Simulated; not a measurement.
# Pb2Ti2O6, PBE +U: a self-consistent calculation at fixed positions

Program: an electronic-structure code (development build), plane waves with its own PAW datasets. The cell matches entry 2107533 of the Crystallography Open Database, at 0.991 times its volume per atom.

## Input

Lengths are in Å, energies in eV and positions fractional. Keys for the starting density, mixing and convergence are left out.

```yaml
crystal:
  lattice:
    - [3.95885166, 3.95885166, 0.0]
    - [3.95885166, -3.95885166, 0.0]
    - [0.0, 0.0, 3.95885166]
  atoms:
    - { symbol: Pb, position: [0.0, 0.0, 0.0] }
    - { symbol: Pb, position: [0.5, 0.5, 0.0] }
    - { symbol: Ti, position: [0.0, 0.5, 0.5] }
    - { symbol: Ti, position: [0.5, 0.0, 0.5] }
    - { symbol: O, position: [0.25, 0.75, 0.5] }
    - { symbol: O, position: [0.75, 0.25, 0.5] }
    - { symbol: O, position: [0.25, 0.25, 0.5] }
    - { symbol: O, position: [0.75, 0.75, 0.5] }
    - { symbol: O, position: [0.0, 0.5, 0.0] }
    - { symbol: O, position: [0.5, 0.0, 0.0] }
kpoints:
  mp_grid: { grid: [3, 3, 5], shift: [0.0, 0.0, 0.0] }
magnetization:
  spin_polarized: true
scf:
  occupations: { method: cold, width: 0.0895 }
hamiltonian:
  pseudopotentials: { kind: paw }
  xc: pbe
  hubbard:
    projectors: all-electron-ortho-atomic
    sites: [{ species: Ti, l: d, u_eff: 6.61 }]
basis:
  ecutwfc: 420
```

## Result

- Free energy: -32213.7383 eV per cell, -3221.3738 eV per atom (its zero depends on the PAW datasets)
- Energy extrapolated to zero smearing: -32213.7383 eV per cell
- Valence electrons: 88
- k-points at the start of the run: 9
- Spin: collinear, with every site's spin moment under 0.01 μB

Electrons near each atom are the smooth valence density's integral over a sphere (radii in Å: Pb 1.40, Ti 1.40, O 0.95). The spheres may overlap, only waves up to 11 Å⁻¹ are summed, and the values aren't ionic charges.

| Atom | Electrons |
|---|---|
| Pb 1 | 11.79 |
| Pb 2 | 11.79 |
| Ti 3 | 11.65 |
| Ti 4 | 11.65 |
| O 5 | 5.72 |
| O 6 | 5.72 |
| O 7 | 5.72 |
| O 8 | 5.72 |
| O 9 | 5.72 |
| O 10 | 5.72 |

Long-wave Fourier components of the smooth valence density, as its integral over the cell times exp(-iG·r), in electrons:

| h k l | d, Å | Re | Im |
|---|---|---|---|
| 1 -1 0 | 3.959 | -8.49 | 0.00 |
| 0 0 1 | 3.959 | -8.49 | 0.00 |
| 1 1 0 | 3.959 | -8.49 | 0.00 |
| 0 2 0 | 2.799 | 18.5 | 0.00 |
| 1 -1 1 | 2.799 | 18.5 | 0.00 |
| 1 -1 -1 | 2.799 | 18.5 | 0.00 |
| 1 1 1 | 2.799 | 18.5 | 0.00 |
| 1 1 -1 | 2.799 | 18.5 | 0.00 |
| 2 0 0 | 2.799 | 18.5 | 0.00 |
| 0 2 1 | 2.286 | 21.3 | 0.00 |
| 0 2 -1 | 2.286 | 21.3 | 0.00 |
| 2 0 1 | 2.286 | 21.3 | 0.00 |
| 2 0 -1 | 2.286 | 21.3 | 0.00 |
| 2 -2 0 | 1.979 | 35.8 | 0.00 |

This state isn't known to be the ground state.
